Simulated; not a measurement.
# CsPt4AsP2, PBE: a self-consistent calculation at fixed positions

Program: an electronic-structure code (development build), plane waves with its own PAW datasets. The cell is a crystal's, with a point defect. It was generated, and needn't be a real material.

## Input

Lengths are in Å, energies in eV and positions fractional. Keys for the starting density, mixing and convergence are left out.

```yaml
crystal:
  lattice:
    - [4.134002, 0.057239, 0.047027]
    - [0.057239, 4.085308, -0.012248]
    - [0.118961, -0.030982, 10.454886]
  atoms:
    - { symbol: Cs, position: [0.99086, 0.006774, 0.498101] }
    - { symbol: Pt, position: [0.998328, 0.496937, 0.155785] }
    - { symbol: Pt, position: [0.497461, 0.003748, 0.154485] }
    - { symbol: Pt, position: [0.008189, 0.496167, 0.845094] }
    - { symbol: Pt, position: [0.496899, 0.004447, 0.842235] }
    - { symbol: As, position: [0.496991, 0.506108, 0.281471] }
    - { symbol: P, position: [0.49115, 0.496864, 0.716551] }
    - { symbol: P, position: [0.999449, 0.004479, 0.001171] }
kpoints:
  mp_grid: { grid: [4, 5, 2], shift: [0.5, 0.0, 0.0] }
magnetization:
  spin_polarized: false
scf:
  occupations: { method: fermi_dirac }
  lower_state_search: "off"
hamiltonian:
  pseudopotentials: { kind: paw }
  xc: pbe
basis:
  ecutwfc: 420
```

## Result

- Free energy: -62133.3283 eV per cell, -7766.6660 eV per atom (its zero depends on the PAW datasets)
- Energy extrapolated to zero smearing: -62133.2470 eV per cell
- Valence electrons: 106
- k-points at the start of the run: 20
- Spin: not polarised

Electrons near each atom are the smooth valence density's integral over a sphere (radii in Å: Cs 1.40, Pt 1.40, As 1.40, P 1.39). The spheres may overlap, only waves up to 11 Å⁻¹ are summed, and the values aren't ionic charges.

| Atom | Electrons |
|---|---|
| Cs 1 | 6.70 |
| Pt 2 | 17.06 |
| Pt 3 | 17.06 |
| Pt 4 | 16.99 |
| Pt 5 | 16.99 |
| As 6 | 14.42 |
| P 7 | 4.70 |
| P 8 | 4.58 |

Long-wave Fourier components of the smooth valence density, as its integral over the cell times exp(-iG·r), in electrons:

| h k l | d, Å | Re | Im |
|---|---|---|---|
| 0 0 1 | 10.453 | 31.1 | -9.62 |
| 0 0 2 | 5.226 | -28.5 | 3.41 |
| 1 0 0 | 4.132 | -7.12 | -1.14 |
| 0 1 0 | 4.084 | -7.10 | -1.17 |
| 1 0 1 | 3.873 | 1.78 | 7.69 |
| 1 0 -1 | 3.813 | 0.49 | -9.14 |
| 0 1 -1 | 3.812 | 0.33 | -9.44 |
| 0 1 1 | 3.796 | 1.50 | 8.13 |
| 0 0 3 | 3.484 | -41.8 | 6.52 |
| 1 0 2 | 3.278 | 18.0 | -2.13 |
| 0 1 -2 | 3.228 | 16.6 | 3.28 |
| 0 1 2 | 3.208 | 16.3 | -3.50 |
| 1 0 -2 | 3.206 | 16.1 | 3.75 |
| 1 1 0 | 2.946 | -26.4 | 0.09 |

This state isn't known to be the ground state.
